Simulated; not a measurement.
# W2Mg2, PBE: a self-consistent calculation at fixed positions

Program: an electronic-structure code (development build), plane waves with its own PAW datasets. The cell matches entry 9015083 of the Crystallography Open Database, at 0.986 times its volume per atom.

## Input

Lengths are in Å, energies in eV and positions fractional. Keys for the starting density, mixing and convergence are left out.

```yaml
crystal:
  lattice:
    - [4.65859912, 0.0, 0.0]
    - [0.0, 5.63411774, 0.0]
    - [0.02821041, 0.0, 4.897422]
  atoms:
    - { symbol: W, position: [0.0, 0.182, 0.25], spin: 1, spin_axis: [-0.43417, 0.62622, -0.64757] }
    - { symbol: W, position: [0.0, 0.818, 0.75], spin: 1, spin_axis: [-0.7704, 0.54397, -0.33254] }
    - { symbol: Mg, position: [0.5, 0.68, 0.25] }
    - { symbol: Mg, position: [0.5, 0.32, 0.75] }
kpoints:
  mp_grid: { grid: [4, 3, 4], shift: [0.5, 0.0, 0.5] }
magnetization:
  noncollinear: true
  spin_orbit: false
scf:
  occupations: { method: fermi_dirac, width: 0.0172 }
hamiltonian:
  pseudopotentials: { kind: paw }
  xc: pbe
basis:
  ecutwfc: 420
```

## Result

- Free energy: -24607.8459 eV per cell, -6151.9615 eV per atom (its zero depends on the PAW datasets)
- Energy extrapolated to zero smearing: -24607.8443 eV per cell
- Valence electrons: 48
- k-points at the start of the run: 16
- Spin: spinor wavefunctions
- Total spin moment of the cell: about (0.0, 0.0, 0.0) μB

Electrons near each atom are the smooth valence density's integral over a sphere (radii in Å: W 1.40, Mg 1.40). The spheres may overlap, only waves up to 11 Å⁻¹ are summed, and the values aren't ionic charges. The spin moments are the program's own, under a smooth weight round each atom that overlaps its neighbours', so an atom can show some of a neighbour's spin and they needn't add up to the total.

| Atom | Electrons | Spin moment (x, y, z), μB |
|---|---|---|
| W 1 | 11.81 | 1.20, 0.29, -1.13 |
| W 2 | 11.81 | -1.20, -0.29, 1.13 |
| Mg 3 | 8.65 | -0.01, 0.00, 0.01 |
| Mg 4 | 8.65 | 0.01, 0.00, -0.01 |

Long-wave Fourier components of the smooth valence density, as its integral over the cell times exp(-iG·r), in electrons:

| h k l | d, Å | Re | Im |
|---|---|---|---|
| 0 1 0 | 5.634 | 2.10 | 0.00 |
| 1 0 0 | 4.659 | 4.27 | 0.00 |
| 0 1 1 | 3.696 | -2.21 | 0.00 |
| 0 1 -1 | 3.696 | 2.21 | 0.00 |
| 1 1 0 | 3.590 | 13.7 | 0.00 |
| 1 -1 0 | 3.590 | 13.7 | 0.00 |
| 1 1 1 | 2.902 | -25.0 | 0.00 |
| 1 -1 1 | 2.902 | 25.0 | 0.00 |
| 1 1 -1 | 2.889 | 24.9 | 0.00 |
| 1 -1 -1 | 2.889 | -24.9 | 0.00 |
| 0 2 0 | 2.817 | -17.3 | 0.00 |
| 0 0 2 | 2.449 | -23.9 | 0.00 |
| 0 2 1 | 2.442 | -18.2 | 0.00 |
| 0 2 -1 | 2.442 | 18.2 | 0.00 |

This state isn't known to be the ground state.
